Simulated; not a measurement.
# SeK2Sn6, PBE: a self-consistent calculation at fixed positions

Program: an electronic-structure code (development build), plane waves with its own PAW datasets. The cell is a known structure type with other elements put in, at an estimated volume. It was generated, and needn't be a real material.

## Input

Lengths are in Å, energies in eV and positions fractional. Keys for the starting density, mixing and convergence are left out.

```yaml
crystal:
  lattice:
    - [0.0, 4.876016, 4.876016]
    - [4.876016, 0.0, 4.876016]
    - [4.876016, 4.876016, 0.0]
  atoms:
    - { symbol: Se, position: [0.0, 0.0, 0.0] }
    - { symbol: K, position: [0.25, 0.25, 0.25] }
    - { symbol: K, position: [0.75, 0.75, 0.75] }
    - { symbol: Sn, position: [0.76, 0.24, 0.24] }
    - { symbol: Sn, position: [0.24, 0.76, 0.24] }
    - { symbol: Sn, position: [0.24, 0.76, 0.76] }
    - { symbol: Sn, position: [0.76, 0.24, 0.76] }
    - { symbol: Sn, position: [0.24, 0.24, 0.76] }
    - { symbol: Sn, position: [0.76, 0.76, 0.24] }
kpoints:
  mp_grid: { grid: [3, 3, 3], shift: [0.0, 0.0, 0.0] }
magnetization:
  spin_polarized: false
scf:
  occupations: { method: fermi_dirac }
  lower_state_search: "off"
hamiltonian:
  pseudopotentials: { kind: paw }
  xc: pbe
basis:
  ecutwfc: 420
```

## Result

- Free energy: -44681.9495 eV per cell, -4964.6611 eV per atom (its zero depends on the PAW datasets)
- Energy extrapolated to zero smearing: -44681.8548 eV per cell
- Valence electrons: 118
- k-points at the start of the run: 4
- Spin: not polarised

Electrons near each atom are the smooth valence density's integral over a sphere (radii in Å: Se 1.40, K 1.40, Sn 1.40). The spheres may overlap, only waves up to 11 Å⁻¹ are summed, and the values aren't ionic charges.

| Atom | Electrons |
|---|---|
| Se 1 | 16.29 |
| K 2 | 7.96 |
| K 3 | 7.96 |
| Sn 4 | 12.36 |
| Sn 5 | 12.36 |
| Sn 6 | 12.36 |
| Sn 7 | 12.36 |
| Sn 8 | 12.36 |
| Sn 9 | 12.36 |

Long-wave Fourier components of the smooth valence density, as its integral over the cell times exp(-iG·r), in electrons:

| h k l | d, Å | Re | Im |
|---|---|---|---|
| 0 0 1 | 5.630 | 18.4 | 0.00 |
| 0 1 0 | 5.630 | 18.4 | 0.00 |
| 1 0 0 | 5.630 | 18.4 | 0.00 |
| 1 1 1 | 5.630 | 18.4 | 0.00 |
| 0 1 1 | 4.876 | 21.8 | 0.00 |
| 1 0 1 | 4.876 | 21.8 | 0.00 |
| 1 1 0 | 4.876 | 21.8 | 0.00 |
| 0 1 -1 | 3.448 | 5.09 | 0.00 |
| 1 0 -1 | 3.448 | 5.09 | 0.00 |
| 1 1 2 | 3.448 | 5.09 | 0.00 |
| 1 -1 0 | 3.448 | 5.09 | 0.00 |
| 1 2 1 | 3.448 | 5.09 | 0.00 |
| 2 1 1 | 3.448 | 5.09 | 0.00 |
| 0 1 2 | 2.940 | 9.78 | 0.00 |

This state isn't known to be the ground state.
